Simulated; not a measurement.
# Ru2Ca2Se2O2, LDA with spin-orbit coupling: a self-consistent calculation at fixed positions

Program: an electronic-structure code (development build), plane waves with its own PAW datasets. The cell is a known structure type with other elements put in, at an estimated volume. It was generated, and needn't be a real material.

## Input

Lengths are in Å, energies in eV and positions fractional. Keys for the starting density, mixing and convergence are left out.

```yaml
crystal:
  lattice:
    - [1.949458, 3.37656, 0.0]
    - [-1.949458, 3.37656, 0.0]
    - [0.0, 0.0, 11.793707]
  atoms:
    - { symbol: Ru, position: [0.0, 0.0, 0.44016], spin: 2, spin_axis: [0.0, 0.0, 1.0] }
    - { symbol: Ru, position: [0.0, 0.0, 0.94016], spin: 2, spin_axis: [0.0, 0.0, 1.0] }
    - { symbol: Ca, position: [0.33333, 0.33334, 0.70707] }
    - { symbol: Ca, position: [0.66667, 0.66666, 0.20707] }
    - { symbol: Se, position: [0.66667, 0.66666, 0.52821] }
    - { symbol: Se, position: [0.33333, 0.33334, 0.02821] }
    - { symbol: O, position: [0.0, 0.0, 0.2756] }
    - { symbol: O, position: [0.0, 0.0, 0.7756] }
kpoints:
  mp_grid: { grid: [5, 5, 2], shift: [0.0, 0.0, 0.5] }
magnetization:
  noncollinear: true
  spin_orbit: true
scf:
  occupations: { method: fermi_dirac, width: 0.0185 }
hamiltonian:
  pseudopotentials: { kind: paw_fr }
  xc: lda
basis:
  ecutwfc: 420
```

## Result

- Free energy: -26946.3883 eV per cell, -3368.2985 eV per atom (its zero depends on the PAW datasets)
- Energy extrapolated to zero smearing: -26946.3833 eV per cell
- Valence electrons: 96
- k-points at the start of the run: 5
- Spin: spinor wavefunctions, with every site's spin moment under 0.01 μB

Electrons near each atom are the smooth valence density's integral over a sphere (radii in Å: Ru 1.40, Ca 1.40, Se 1.40, O 0.95). The spheres may overlap, only waves up to 11 Å⁻¹ are summed, and the values aren't ionic charges.

| Atom | Electrons |
|---|---|
| Ru 1 | 15.22 |
| Ru 2 | 15.22 |
| Ca 3 | 8.50 |
| Ca 4 | 8.50 |
| Se 5 | 15.19 |
| Se 6 | 15.19 |
| O 7 | 5.63 |
| O 8 | 5.63 |

Long-wave Fourier components of the smooth valence density, as its integral over the cell times exp(-iG·r), in electrons:

| h k l | d, Å | Re | Im |
|---|---|---|---|
| 0 0 2 | 5.897 | 22.3 | 4.07 |
| 1 0 0 | 3.377 | 13.0 | 0.00 |
| 0 1 0 | 3.377 | 13.0 | 0.00 |
| 1 1 0 | 3.377 | 13.0 | 0.00 |
| 1 0 1 | 3.246 | 6.47 | -16.6 |
| 1 0 -1 | 3.246 | -6.47 | -16.6 |
| 0 1 1 | 3.246 | 6.47 | -16.6 |
| 0 1 -1 | 3.246 | -6.47 | -16.6 |
| 1 1 1 | 3.246 | -6.47 | 16.6 |
| 1 1 -1 | 3.246 | 6.47 | 16.6 |
| 0 0 4 | 2.948 | 30.2 | 9.55 |
| 0 1 2 | 2.930 | 0.07 | 22.0 |
| 0 1 -2 | 2.930 | 0.07 | -22.0 |
| 1 0 2 | 2.930 | 0.07 | 22.0 |

This state isn't known to be the ground state.
